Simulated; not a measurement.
# Li2Y4O8, PBE: a self-consistent calculation at fixed positions

Program: an electronic-structure code (development build), plane waves with its own PAW datasets. The cell is a slab in vacuum. It was generated, and needn't be a real material.

## Input

Lengths are in Å, energies in eV and positions fractional. Keys for the starting density, mixing and convergence are left out.

```yaml
crystal:
  lattice:
    - [6.629953, 0.0, 0.0]
    - [3.29838, -5.729627, 0.0]
    - [0.0, 0.0, 21.93376631]
  atoms:
    - { symbol: Li, position: [0.230654, 0.221189, 0.54540095] }
    - { symbol: Li, position: [0.554597, 0.570581, 0.60518202] }
    - { symbol: "Y", position: [0.730114, 0.721762, 0.45267499] }
    - { symbol: "Y", position: [0.886014, 0.893876, 0.57583218] }
    - { symbol: "Y", position: [0.227716, 0.726625, 0.45384122] }
    - { symbol: "Y", position: [0.722889, 0.229798, 0.4520811] }
    - { symbol: O, position: [0.409355, 0.420588, 0.39481798] }
    - { symbol: O, position: [0.886041, 0.892181, 0.40060886] }
    - { symbol: O, position: [0.856721, 0.40984, 0.39760701] }
    - { symbol: O, position: [0.037652, 0.591085, 0.50754813] }
    - { symbol: O, position: [0.567637, 0.555156, 0.50144089] }
    - { symbol: O, position: [0.038686, 0.039035, 0.51002798] }
    - { symbol: O, position: [0.416812, 0.849055, 0.39510846] }
    - { symbol: O, position: [0.596736, 0.042091, 0.51143364] }
kpoints:
  mp_grid: { grid: [3, 3, 1], shift: [0.0, 0.0, 0.0] }
magnetization:
  spin_polarized: false
scf:
  occupations: { method: fermi_dirac }
hamiltonian:
  pseudopotentials: { kind: paw }
  xc: pbe
basis:
  ecutwfc: 420
```

## Result

- Free energy: -20349.5101 eV per cell, -1453.5364 eV per atom (its zero depends on the PAW datasets)
- Energy extrapolated to zero smearing: -20349.2155 eV per cell
- Valence electrons: 98
- k-points at the start of the run: 5
- Spin: not polarised

Electrons near each atom are the smooth valence density's integral over a sphere (radii in Å: Li 1.40, Y 1.40, O 0.95). The spheres may overlap, only waves up to 11 Å⁻¹ are summed, and the values aren't ionic charges.

| Atom | Electrons |
|---|---|
| Li 1 | 2.47 |
| Li 2 | 2.30 |
| Y 3 | 9.38 |
| Y 4 | 8.99 |
| Y 5 | 9.28 |
| Y 6 | 9.32 |
| O 7 | 5.44 |
| O 8 | 5.59 |
| O 9 | 5.47 |
| O 10 | 5.67 |
| O 11 | 5.71 |
| O 12 | 5.67 |
| O 13 | 5.43 |
| O 14 | 5.67 |

Long-wave Fourier components of the smooth valence density, as its integral over the cell times exp(-iG·r), in electrons:

| h k l | d, Å | Re | Im |
|---|---|---|---|
| 0 0 1 | 21.934 | -88.6 | -15.6 |
| 0 0 2 | 10.967 | 64.3 | 25.5 |
| 0 0 3 | 7.311 | -34.4 | -26.5 |
| 1 0 0 | 5.746 | 2.47 | 17.6 |
| 1 1 0 | 5.731 | 13.2 | 9.37 |
| 0 1 0 | 5.730 | 2.09 | 16.8 |
| 1 0 1 | 5.558 | -1.40 | -12.5 |
| 1 0 -1 | 5.558 | -4.08 | -19.4 |
| 1 1 1 | 5.545 | -14.4 | -11.7 |
| 1 1 -1 | 5.545 | -9.14 | -5.92 |
| 0 1 1 | 5.544 | -0.80 | -11.1 |
| 0 1 -1 | 5.544 | -3.72 | -19.1 |
| 0 0 4 | 5.483 | 9.23 | 19.2 |
| 1 0 2 | 5.090 | 0.57 | 5.70 |

This state isn't known to be the ground state.
